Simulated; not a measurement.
# Sn2K6H4, r2SCAN: a self-consistent calculation at fixed positions

Program: an electronic-structure code (development build), plane waves with its own PAW datasets. The cell is a known structure type with other elements put in, at an estimated volume. It was generated, and needn't be a real material.

## Input

Lengths are in Å, energies in eV and positions fractional. Keys for the starting density, mixing and convergence are left out.

```yaml
crystal:
  lattice:
    - [4.775897, 6.125279, 0.0]
    - [4.775897, -6.125279, 0.0]
    - [0.0, 0.0, -5.623772]
  atoms:
    - { symbol: Sn, position: [0.69299, 0.30701, 0.75] }
    - { symbol: Sn, position: [0.30701, 0.69299, 0.25] }
    - { symbol: K, position: [0.1105, 0.8895, 0.75] }
    - { symbol: K, position: [0.8895, 0.1105, 0.25] }
    - { symbol: K, position: [0.59063, 0.81357, 0.75] }
    - { symbol: K, position: [0.40937, 0.18643, 0.25] }
    - { symbol: K, position: [0.81357, 0.59063, 0.25] }
    - { symbol: K, position: [0.18643, 0.40937, 0.75] }
    - { symbol: H, position: [0.149, 0.149, 0.0] }
    - { symbol: H, position: [0.851, 0.851, 0.5] }
    - { symbol: H, position: [0.851, 0.851, 0.0] }
    - { symbol: H, position: [0.149, 0.149, 0.5] }
kpoints:
  mp_grid: { grid: [3, 3, 3], shift: [0.0, 0.0, 0.5] }
magnetization:
  spin_polarized: false
scf:
  occupations: { method: fermi_dirac }
  lower_state_search: "off"
hamiltonian:
  pseudopotentials: { kind: paw }
  xc: r2scan
basis:
  ecutwfc: 500
```

## Result

- Free energy: -21392.6162 eV per cell, -1782.7180 eV per atom (its zero depends on the PAW datasets)
- Energy extrapolated to zero smearing: -21392.3589 eV per cell
- Valence electrons: 86
- k-points at the start of the run: 8
- Spin: not polarised

Electrons near each atom are the smooth valence density's integral over a sphere (radii in Å: Sn 1.40, K 1.40, H 0.66). The spheres may overlap, only waves up to 11 Å⁻¹ are summed, and the values aren't ionic charges.

| Atom | Electrons |
|---|---|
| Sn 1 | 12.11 |
| Sn 2 | 12.11 |
| K 3 | 7.91 |
| K 4 | 7.91 |
| K 5 | 7.88 |
| K 6 | 7.88 |
| K 7 | 7.88 |
| K 8 | 7.88 |
| H 9 | 0.64 |
| H 10 | 0.64 |
| H 11 | 0.64 |
| H 12 | 0.64 |

Long-wave Fourier components of the smooth valence density, as its integral over the cell times exp(-iG·r), in electrons:

| h k l | d, Å | Re | Im |
|---|---|---|---|
| 1 0 0 | 7.533 | -1.23 | 0.00 |
| 0 1 0 | 7.533 | -1.23 | 0.00 |
| 1 -1 0 | 6.125 | -5.86 | 0.00 |
| 1 1 0 | 4.776 | 11.9 | 0.00 |
| 0 1 1 | 4.506 | 6.38 | 0.00 |
| 0 1 -1 | 4.506 | -6.38 | 0.00 |
| 1 0 1 | 4.506 | -6.38 | 0.00 |
| 1 0 -1 | 4.506 | 6.38 | 0.00 |
| 1 -1 1 | 4.143 | 0.93 | 0.00 |
| 1 -1 -1 | 4.143 | -0.93 | 0.00 |
| 2 0 0 | 3.766 | -17.0 | 0.00 |
| 0 2 0 | 3.766 | -17.0 | 0.00 |
| 1 -2 0 | 3.755 | 17.1 | 0.00 |
| 2 -1 0 | 3.755 | 17.1 | 0.00 |

This state isn't known to be the ground state.
